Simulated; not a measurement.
# C4Sr2N4, B3LYP5: a self-consistent calculation at fixed positions

Program: an electronic-structure code (development build), plane waves with its own PAW datasets. The cell is a known structure type with other elements put in, at an estimated volume. It was generated, and needn't be a real material.

## Input

Lengths are in Å, energies in eV and positions fractional. Keys for the starting density, mixing and convergence are left out.

```yaml
crystal:
  lattice:
    - [-2.780298, 2.780298, 3.734841]
    - [2.780298, -2.780298, 3.734841]
    - [2.780298, 2.780298, -3.734841]
  atoms:
    - { symbol: C, position: [0.872, 0.372, 0.244] }
    - { symbol: C, position: [0.372, 0.128, 0.5] }
    - { symbol: C, position: [0.128, 0.628, 0.756] }
    - { symbol: C, position: [0.628, 0.872, 0.5] }
    - { symbol: Sr, position: [0.25, 0.25, 0.0] }
    - { symbol: Sr, position: [0.75, 0.75, 0.0] }
    - { symbol: "N", position: [0.333, 0.833, 0.166] }
    - { symbol: "N", position: [0.833, 0.667, 0.5] }
    - { symbol: "N", position: [0.667, 0.167, 0.834] }
    - { symbol: "N", position: [0.167, 0.333, 0.5] }
kpoints:
  mp_grid: { grid: [2, 2, 3], shift: [0, 0, 0] }
magnetization:
  spin_polarized: false
scf:
  occupations: { method: fermi_dirac }
hamiltonian:
  pseudopotentials: { kind: paw }
  xc: b3lyp5
basis:
  ecutwfc: 420
```

## Result

The hybrid ran on the mesh above. Its free energy and density were then corrected to a 4×4×5 mesh, by adding the change that a BLYP run showed between the two meshes.

- Free energy: -9630.8731 eV per cell, -963.0873 eV per atom (its zero depends on the PAW datasets)
- Valence electrons: 56
- k-points at the start of the run: 6
- Spin: not polarised

Electrons near each atom are the smooth valence density's integral over a sphere (radii in Å: C 1.06, Sr 1.40, N 1.02). The spheres may overlap, only waves up to 11 Å⁻¹ are summed, and the values aren't ionic charges.

| Atom | Electrons |
|---|---|
| C 1 | 3.91 |
| C 2 | 3.91 |
| C 3 | 3.91 |
| C 4 | 3.91 |
| Sr 5 | 8.12 |
| Sr 6 | 8.12 |
| N 7 | 5.00 |
| N 8 | 5.00 |
| N 9 | 5.00 |
| N 10 | 5.00 |

Long-wave Fourier components of the smooth valence density, as the integral over the cell of the density times exp(-iG·r), in electrons:

| h k l | d, Å | Re | Im |
|---|---|---|---|
| 0 0 1 | 3.932 | 2.67 | 0.00 |
| 1 -1 0 | 3.932 | 2.64 | 0.00 |
| 1 1 -1 | 3.735 | 14.4 | 0.00 |
| 1 -1 1 | 2.780 | 1.57 | 0.00 |
| 1 -1 -1 | 2.780 | 1.57 | 0.00 |
| 0 2 -1 | 2.708 | -14.8 | 0.00 |
| 1 1 0 | 2.708 | -14.8 | 0.00 |
| 1 1 -2 | 2.708 | -14.8 | 0.00 |
| 2 0 -1 | 2.708 | -14.8 | 0.00 |
| 1 0 1 | 2.360 | -3.11 | 0.00 |
| 1 -2 1 | 2.360 | 3.11 | 0.00 |
| 0 1 1 | 2.360 | 3.11 | 0.00 |
| 0 1 -2 | 2.360 | -3.11 | 0.00 |
| 1 0 -2 | 2.360 | 3.11 | 0.00 |

This state isn't known to be the ground state.
